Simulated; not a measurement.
# Cu2Fe2Se4, r2SCAN: a self-consistent calculation at fixed positions

Program: an electronic-structure code (development build), plane waves with its own PAW datasets. The cell is a known structure type with other elements put in, then strained and with its atoms displaced. It was generated, and needn't be a real material.

## Input

Lengths are in Å, energies in eV and positions fractional. Keys for the starting density, mixing and convergence are left out.

```yaml
crystal:
  lattice:
    - [-0.006027, 5.566723, 0.003176]
    - [5.559273, -0.006027, 0.000967]
    - [2.77567, 2.777218, -5.463286]
  atoms:
    - { symbol: Cu, position: [0.032568, 0.035032, 0.975024] }
    - { symbol: Cu, position: [0.807978, 0.242822, 0.496313] }
    - { symbol: Fe, position: [0.510701, 0.493185, 0.000675] }
    - { symbol: Fe, position: [0.188428, 0.753116, 0.527937] }
    - { symbol: Se, position: [0.333985, 0.384346, 0.768488] }
    - { symbol: Se, position: [0.630647, 0.111737, 0.253064] }
    - { symbol: Se, position: [0.833621, 0.867615, 0.746887] }
    - { symbol: Se, position: [0.06669, 0.632659, 0.327664] }
kpoints:
  mp_grid: { grid: [4, 4, 4], shift: [0.0, 0.5, 0.5] }
magnetization:
  spin_polarized: false
scf:
  occupations: { method: gaussian, width: 0.0887 }
  lower_state_search: "off"
hamiltonian:
  pseudopotentials: { kind: paw }
  xc: r2scan
basis:
  ecutwfc: 500
```

## Result

- Free energy: -44144.0683 eV per cell, -5518.0085 eV per atom (its zero depends on the PAW datasets)
- Energy extrapolated to zero smearing: -44144.0500 eV per cell
- Valence electrons: 134
- k-points at the start of the run: 32
- Spin: not polarised

Electrons near each atom are the smooth valence density's integral over a sphere (radii in Å: Cu 1.40, Fe 1.40, Se 1.40). The spheres may overlap, only waves up to 11 Å⁻¹ are summed, and the values aren't ionic charges.

| Atom | Electrons |
|---|---|
| Cu 1 | 18.75 |
| Cu 2 | 18.90 |
| Fe 3 | 15.51 |
| Fe 4 | 16.10 |
| Se 5 | 15.31 |
| Se 6 | 15.07 |
| Se 7 | 15.51 |
| Se 8 | 15.46 |

Long-wave Fourier components of the smooth valence density, as the integral over the cell of the density times exp(-iG·r), in electrons:

| h k l | d, Å | Re | Im |
|---|---|---|---|
| 0 0 1 | 5.465 | -5.50 | 6.28 |
| 1 0 0 | 4.963 | 17.2 | 4.94 |
| 1 0 1 | 4.958 | -7.09 | -3.10 |
| 0 1 0 | 4.956 | 3.95 | -5.13 |
| 0 1 1 | 4.955 | 1.04 | -7.44 |
| 1 -1 0 | 3.938 | 2.52 | 3.10 |
| 1 1 1 | 3.929 | 0.86 | -9.31 |
| 1 -1 -1 | 3.196 | 64.6 | -42.8 |
| 1 -1 1 | 3.194 | 49.3 | 42.9 |
| 1 1 0 | 3.192 | 40.8 | 36.9 |
| 1 1 2 | 3.189 | 49.4 | -48.0 |
| 1 0 -1 | 3.050 | -18.8 | -6.27 |
| 0 1 -1 | 3.048 | 6.60 | -4.69 |
| 1 0 2 | 3.047 | 15.9 | 5.58 |

This state isn't known to be the ground state. Spin polarisation was switched off, and a magnetic state may lie much lower.
